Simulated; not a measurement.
# Ge4Ir4Er4, PBE: a self-consistent calculation at fixed positions

Program: an electronic-structure code (development build), plane waves with its own PAW datasets. The cell is a known structure type with other elements put in, then strained and with its atoms displaced. It was generated, and needn't be a real material.

## Input

Lengths are in Å, energies in eV and positions fractional. Keys for the starting density, mixing and convergence are left out.

```yaml
crystal:
  lattice:
    - [6.853454, -0.001732, -7.2e-05]
    - [-0.001069, 4.231718, -0.000215]
    - [-8.0e-05, -0.000384, 7.57582]
  atoms:
    - { symbol: Ge, position: [0.243028, 0.279414, 0.378414] }
    - { symbol: Ge, position: [0.265483, 0.773553, 0.880335] }
    - { symbol: Ge, position: [0.749923, 0.240006, 0.13741] }
    - { symbol: Ge, position: [0.743969, 0.76561, 0.632328] }
    - { symbol: Ir, position: [0.174202, 0.272089, 0.067543] }
    - { symbol: Ir, position: [0.32594, 0.76388, 0.586129] }
    - { symbol: Ir, position: [0.662916, 0.245456, 0.402288] }
    - { symbol: Ir, position: [0.813673, 0.750295, 0.931132] }
    - { symbol: Er, position: [0.021204, 0.257471, 0.678583] }
    - { symbol: Er, position: [0.526803, 0.772845, 0.179819] }
    - { symbol: Er, position: [0.52677, 0.235325, 0.83013] }
    - { symbol: Er, position: [0.985003, 0.737819, 0.298573] }
kpoints:
  mp_grid: { grid: [3, 4, 3], shift: [0.5, 0.5, 0.0] }
magnetization:
  spin_polarized: false
scf:
  occupations: { method: fermi_dirac }
  lower_state_search: "off"
hamiltonian:
  pseudopotentials: { kind: paw }
  xc: pbe
basis:
  ecutwfc: 420
```

## Result

- Free energy: -113270.3463 eV per cell, -9439.1955 eV per atom (its zero depends on the PAW datasets)
- Energy extrapolated to zero smearing: -113269.2910 eV per cell
- Valence electrons: 212
- k-points at the start of the run: 18
- Spin: not polarised

Electrons near each atom are the smooth valence density's integral over a sphere (radii in Å: Ge 1.40, Ir 1.40, Er 1.40). The spheres may overlap, only waves up to 11 Å⁻¹ are summed, and the values aren't ionic charges.

| Atom | Electrons |
|---|---|
| Ge 1 | 13.23 |
| Ge 2 | 13.39 |
| Ge 3 | 13.89 |
| Ge 4 | 13.25 |
| Ir 5 | 16.01 |
| Ir 6 | 16.01 |
| Ir 7 | 16.21 |
| Ir 8 | 16.12 |
| Er 9 | 20.12 |
| Er 10 | 20.35 |
| Er 11 | 20.21 |
| Er 12 | 20.16 |

Long-wave Fourier components of the smooth valence density, as its integral over the cell times exp(-iG·r), in electrons:

| h k l | d, Å | Re | Im |
|---|---|---|---|
| 0 0 1 | 7.576 | 5.62 | -2.88 |
| 1 0 0 | 6.854 | -2.92 | 5.96 |
| 1 0 -1 | 5.082 | -15.9 | 5.81 |
| 1 0 1 | 5.082 | -2.06 | 2.80 |
| 0 1 0 | 4.232 | 3.11 | -0.02 |
| 0 0 2 | 3.788 | -19.4 | -1.29 |
| 0 1 -1 | 3.695 | -3.68 | -1.39 |
| 0 1 1 | 3.694 | 7.95 | 5.55 |
| 1 -1 0 | 3.602 | -3.08 | 5.37 |
| 1 1 0 | 3.600 | -11.8 | 1.81 |
| 2 0 0 | 3.427 | -7.01 | -13.3 |
| 1 0 -2 | 3.315 | -7.96 | -2.04 |
| 1 0 2 | 3.315 | 2.99 | -13.8 |
| 1 -1 1 | 3.253 | 2.00 | -3.10 |

This state isn't known to be the ground state.
